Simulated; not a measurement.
# MnCo, PBE: a self-consistent calculation at fixed positions

Program: an electronic-structure code (development build), plane waves with its own PAW datasets. The cell is a known structure type with other elements put in, at an estimated volume. It was generated, and needn't be a real material.

## Input

Lengths are in Å, energies in eV and positions fractional. Keys for the starting density, mixing and convergence are left out.

```yaml
crystal:
  lattice:
    - [3.60666584, 1.80333292, 1.80333292]
    - [1.80333292, 3.60666584, 1.80333292]
    - [1.80333292, 1.80333292, 3.60666584]
  atoms:
    - { symbol: Mn, position: [0.0, 0.0, 0.0], spin: 3.25, spin_axis: [0.69299, 0.71151, -0.11625] }
    - { symbol: Co, position: [0.5, 0.5, 0.5], spin: 2.16, spin_axis: [-0.20112, 0.94232, 0.26754] }
kpoints:
  mp_grid: { grid: [8, 8, 8], shift: [0.5, 0.5, 0.5] }
magnetization:
  noncollinear: true
  spin_orbit: false
scf:
  occupations: { method: gaussian, width: 0.0447 }
hamiltonian:
  pseudopotentials: { kind: paw }
  xc: pbe
basis:
  ecutwfc: 420
```

## Result

The moments were held by a constraint that the input above leaves out: spin_locking {"lock_directions": true}.

- Free energy: -9024.6364 eV per cell, -4512.3182 eV per atom (its zero depends on the PAW datasets)
- Energy extrapolated to zero smearing: -9024.6346 eV per cell
- Valence electrons: 32
- k-points at the start of the run: 60
- Spin: spinor wavefunctions
- Total spin moment of the cell: about (0.7, 1.6, 0.1) μB

Electrons near each atom are the smooth valence density's integral over a sphere (radii in Å: Mn 1.40, Co 1.39). The spheres may overlap, only waves up to 11 Å⁻¹ are summed, and the values aren't ionic charges. The spin moments are the program's own, under a smooth weight round each atom that overlaps its neighbours', so an atom can show some of a neighbour's spin and they needn't add up to the total.

| Atom | Electrons | Spin moment (x, y, z), μB |
|---|---|---|
| Mn 1 | 14.82 | 0.82, 0.85, -0.14 |
| Co 2 | 16.88 | -0.14, 0.74, 0.20 |

Long-wave Fourier components of the smooth valence density, as its integral over the cell times exp(-iG·r), in electrons:

| h k l | d, Å | Re | Im |
|---|---|---|---|
| 1 1 1 | 4.165 | -2.15 | 0.00 |
| 0 0 1 | 2.175 | -2.14 | 0.00 |
| 0 1 0 | 2.175 | -2.14 | 0.00 |
| 1 0 0 | 2.175 | -2.14 | 0.00 |
| 1 0 1 | 2.082 | 17.6 | 0.00 |
| 1 1 0 | 2.082 | 17.6 | 0.00 |
| 2 2 2 | 2.082 | 17.6 | 0.00 |
| 0 1 1 | 2.082 | 17.6 | 0.00 |
| 1 1 2 | 1.803 | 15.3 | 0.00 |
| 1 2 1 | 1.803 | 15.3 | 0.00 |
| 2 1 1 | 1.803 | 15.3 | 0.00 |
| 1 2 2 | 1.655 | -1.95 | 0.00 |
| 2 1 2 | 1.655 | -1.95 | 0.00 |
| 2 2 1 | 1.655 | -1.95 | 0.00 |
